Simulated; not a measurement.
# La2Co2AlC, PBE with spin-orbit coupling: a self-consistent calculation at fixed positions

Program: an electronic-structure code (development build), plane waves with its own PAW datasets. The cell is strained, with displaced atoms. It was generated, and needn't be a real material.

## Input

Lengths are in Å, energies in eV and positions fractional. Keys for the starting density, mixing and convergence are left out.

```yaml
crystal:
  lattice:
    - [-1.998527, 3.098916, 4.596133]
    - [4.39042, 0.044868, 0.15086]
    - [2.064112, 3.091821, -4.561175]
  atoms:
    - { symbol: La, position: [0.176483, 0.765922, 0.784457] }
    - { symbol: La, position: [0.80056, 0.29934, 0.211926] }
    - { symbol: Co, position: [0.283033, 0.999776, 0.282723] }
    - { symbol: Co, position: [0.717878, 0.026193, 0.719839] }
    - { symbol: Al, position: [0.510297, 0.459579, 0.497285] }
    - { symbol: C, position: [0.032725, 0.93745, 0.051194] }
kpoints:
  mp_grid: { grid: [4, 5, 4], shift: [0.0, 0.0, 0.5] }
magnetization:
  noncollinear: true
  spin_orbit: true
scf:
  occupations: { method: fermi_dirac }
hamiltonian:
  pseudopotentials: { kind: paw_fr }
  xc: pbe
basis:
  ecutwfc: 420
```

## Result

- Free energy: -23552.1794 eV per cell, -3925.3632 eV per atom (its zero depends on the PAW datasets)
- Energy extrapolated to zero smearing: -23552.0956 eV per cell
- Valence electrons: 63
- k-points at the start of the run: 40
- Spin: spinor wavefunctions, with every site's spin moment under 0.01 μB

Electrons near each atom are the smooth valence density's integral over a sphere (radii in Å: La 1.40, Co 1.39, Al 1.40, C 1.06). The spheres may overlap, only waves up to 11 Å⁻¹ are summed, and the values aren't ionic charges.

| Atom | Electrons |
|---|---|
| La 1 | 8.25 |
| La 2 | 8.20 |
| Co 3 | 17.59 |
| Co 4 | 16.75 |
| Al 5 | 2.16 |
| C 6 | 4.28 |

Long-wave Fourier components of the smooth valence density, as its integral over the cell times exp(-iG·r), in electrons:

| h k l | d, Å | Re | Im |
|---|---|---|---|
| 1 0 0 | 5.176 | 0.99 | -0.13 |
| 0 0 1 | 5.127 | -1.21 | -1.00 |
| 1 0 -1 | 4.646 | 23.5 | -0.32 |
| 0 1 0 | 4.074 | 28.8 | -1.28 |
| 1 -1 -1 | 3.861 | 24.3 | 0.57 |
| 0 1 1 | 3.611 | -9.65 | 2.78 |
| 1 -1 0 | 3.543 | -14.1 | -5.22 |
| 1 0 1 | 3.095 | -12.7 | -0.38 |
| 1 1 0 | 2.942 | 6.51 | -0.12 |
| 0 1 -1 | 2.888 | 2.19 | 0.62 |
| 2 0 -1 | 2.781 | -9.02 | -0.92 |
| 1 -1 -2 | 2.768 | 4.81 | 0.94 |
| 1 0 -2 | 2.759 | -8.06 | 0.59 |
| 2 -1 -1 | 2.751 | -0.78 | -0.36 |

This state isn't known to be the ground state.
